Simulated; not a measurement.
# O10La3Re2, a composed functional: a self-consistent calculation at fixed positions

Program: an electronic-structure code (development build), plane waves with its own PAW datasets. The cell is strained, with displaced atoms. It was generated, and needn't be a real material.

## Input

Lengths are in Å, energies in eV and positions fractional. Keys for the starting density, mixing and convergence are left out.

```yaml
crystal:
  lattice:
    - [3.976553, 4.012438, 0.079308]
    - [3.761692, -3.796621, 0.062375]
    - [2.878185, 0.069654, -6.184257]
  atoms:
    - { symbol: O, position: [0.676797, 0.67028, 0.52375] }
    - { symbol: O, position: [0.323567, 0.329029, 0.475923] }
    - { symbol: O, position: [0.889631, 0.89688, 0.72875] }
    - { symbol: O, position: [0.086544, 0.086478, 0.278859] }
    - { symbol: La, position: [0.253636, 0.742698, 0.502676] }
    - { symbol: La, position: [0.744839, 0.250421, 0.493285] }
    - { symbol: O, position: [0.395754, 0.87096, 0.791039] }
    - { symbol: O, position: [0.139226, 0.611285, 0.218093] }
    - { symbol: O, position: [0.604435, 0.122649, 0.216305] }
    - { symbol: O, position: [0.870709, 0.401878, 0.79716] }
    - { symbol: La, position: [0.994192, 0.004206, 0.999722] }
    - { symbol: Re, position: [0.636096, 0.634866, 0.832882] }
    - { symbol: Re, position: [0.358433, 0.367443, 0.171427] }
    - { symbol: O, position: [0.657671, 0.63353, 0.093138] }
    - { symbol: O, position: [0.341392, 0.352615, 0.906266] }
kpoints:
  mp_grid: { grid: [4, 4, 3], shift: [0.0, 0.0, 0.0] }
magnetization:
  spin_polarized: false
scf:
  occupations: { method: fermi_dirac, width: 0.0922 }
  lower_state_search: "off"
hamiltonian:
  pseudopotentials: { kind: paw }
  xc:
    exchange: { pbe: { weight: 1.0, kappa: 1.3, mu: 0.1597 } }
    correlation: lyp
basis:
  ecutwfc: 420
```

## Result

- Free energy: -45759.0653 eV per cell, -3050.6044 eV per atom (its zero depends on the PAW datasets)
- Energy extrapolated to zero smearing: -45759.0132 eV per cell
- Valence electrons: 123
- k-points at the start of the run: 26
- Spin: not polarised

Electrons near each atom are the smooth valence density's integral over a sphere (radii in Å: O 0.95, La 1.40, Re 1.40). The spheres may overlap, only waves up to 11 Å⁻¹ are summed, and the values aren't ionic charges.

| Atom | Electrons |
|---|---|
| O 1 | 5.75 |
| O 2 | 5.77 |
| O 3 | 5.90 |
| O 4 | 5.83 |
| La 5 | 8.27 |
| La 6 | 8.27 |
| O 7 | 5.75 |
| O 8 | 5.79 |
| O 9 | 5.73 |
| O 10 | 5.79 |
| La 11 | 8.32 |
| Re 12 | 15.30 |
| Re 13 | 14.95 |
| O 14 | 5.86 |
| O 15 | 5.80 |

Long-wave Fourier components of the smooth valence density, as the integral over the cell of the density times exp(-iG·r), in electrons:

| h k l | d, Å | Re | Im |
|---|---|---|---|
| 0 0 1 | 6.236 | 5.64 | -0.52 |
| 1 0 0 | 5.378 | -11.6 | 0.45 |
| 0 1 0 | 5.108 | -12.6 | 0.56 |
| 1 0 1 | 4.878 | -20.2 | 0.18 |
| 0 1 1 | 4.685 | -21.1 | -0.39 |
| 1 -1 0 | 3.900 | 24.8 | 0.95 |
| 1 1 1 | 3.806 | 18.6 | -3.01 |
| 1 0 -1 | 3.568 | 13.9 | 0.75 |
| 1 1 0 | 3.534 | 5.91 | 0.62 |
| 0 1 -1 | 3.481 | 13.0 | 0.15 |
| 1 -1 -1 | 3.311 | 14.8 | -0.26 |
| 1 -1 1 | 3.302 | 15.2 | 0.28 |
| 1 0 2 | 3.148 | -3.14 | 0.79 |
| 0 0 2 | 3.118 | -8.22 | 2.08 |

This state isn't known to be the ground state.
